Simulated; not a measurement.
# TeSn, PBEsol: a self-consistent calculation at fixed positions

Program: an electronic-structure code (development build), plane waves with its own PAW datasets. The cell matches entry 4031692 of the Crystallography Open Database, at 1.004 times its volume per atom.

## Input

Lengths are in Å, energies in eV and positions fractional. Keys for the starting density, mixing and convergence are left out.

```yaml
crystal:
  lattice:
    - [0.0, 3.164532, 3.164532]
    - [3.164532, 0.0, 3.164532]
    - [3.164532, 3.164532, 0.0]
  atoms:
    - { symbol: Te, position: [0.5, 0.5, 0.5] }
    - { symbol: Sn, position: [0.0, 0.0, 0.0] }
kpoints:
  mp_grid: { grid: [5, 5, 5], shift: [0.0, 0.0, 0.0] }
magnetization:
  spin_polarized: false
scf:
  occupations: { method: fermi_dirac, width: 0.0283 }
  lower_state_search: "off"
hamiltonian:
  pseudopotentials: { kind: paw }
  xc: pbesol
basis:
  ecutwfc: 420
```

## Result

- Free energy: -12851.8526 eV per cell, -6425.9263 eV per atom (its zero depends on the PAW datasets)
- Energy extrapolated to zero smearing: -12851.8526 eV per cell
- Valence electrons: 30
- k-points at the start of the run: 10
- Spin: not polarised

Electrons near each atom are the smooth valence density's integral over a sphere (radii in Å: Te 1.40, Sn 1.40). The spheres may overlap, only waves up to 11 Å⁻¹ are summed, and the values aren't ionic charges.

| Atom | Electrons |
|---|---|
| Te 1 | 14.09 |
| Sn 2 | 12.04 |

Long-wave Fourier components of the smooth valence density, as its integral over the cell times exp(-iG·r), in electrons:

| h k l | d, Å | Re | Im |
|---|---|---|---|
| 0 1 0 | 3.654 | -1.54 | 0.00 |
| 1 0 0 | 3.654 | -1.54 | 0.00 |
| 0 0 1 | 3.654 | -1.54 | 0.00 |
| 1 1 1 | 3.654 | -1.54 | 0.00 |
| 0 1 1 | 3.164 | 18.3 | 0.00 |
| 1 0 1 | 3.164 | 18.3 | 0.00 |
| 1 1 0 | 3.164 | 18.3 | 0.00 |
| 1 -1 0 | 2.238 | 12.9 | 0.00 |
| 0 1 -1 | 2.238 | 12.9 | 0.00 |
| 1 0 -1 | 2.238 | 12.9 | 0.00 |
| 1 1 2 | 2.238 | 12.9 | 0.00 |
| 1 2 1 | 2.238 | 12.9 | 0.00 |
| 2 1 1 | 2.238 | 12.9 | 0.00 |
| 1 -1 1 | 1.908 | -0.67 | 0.00 |

This state isn't known to be the ground state.
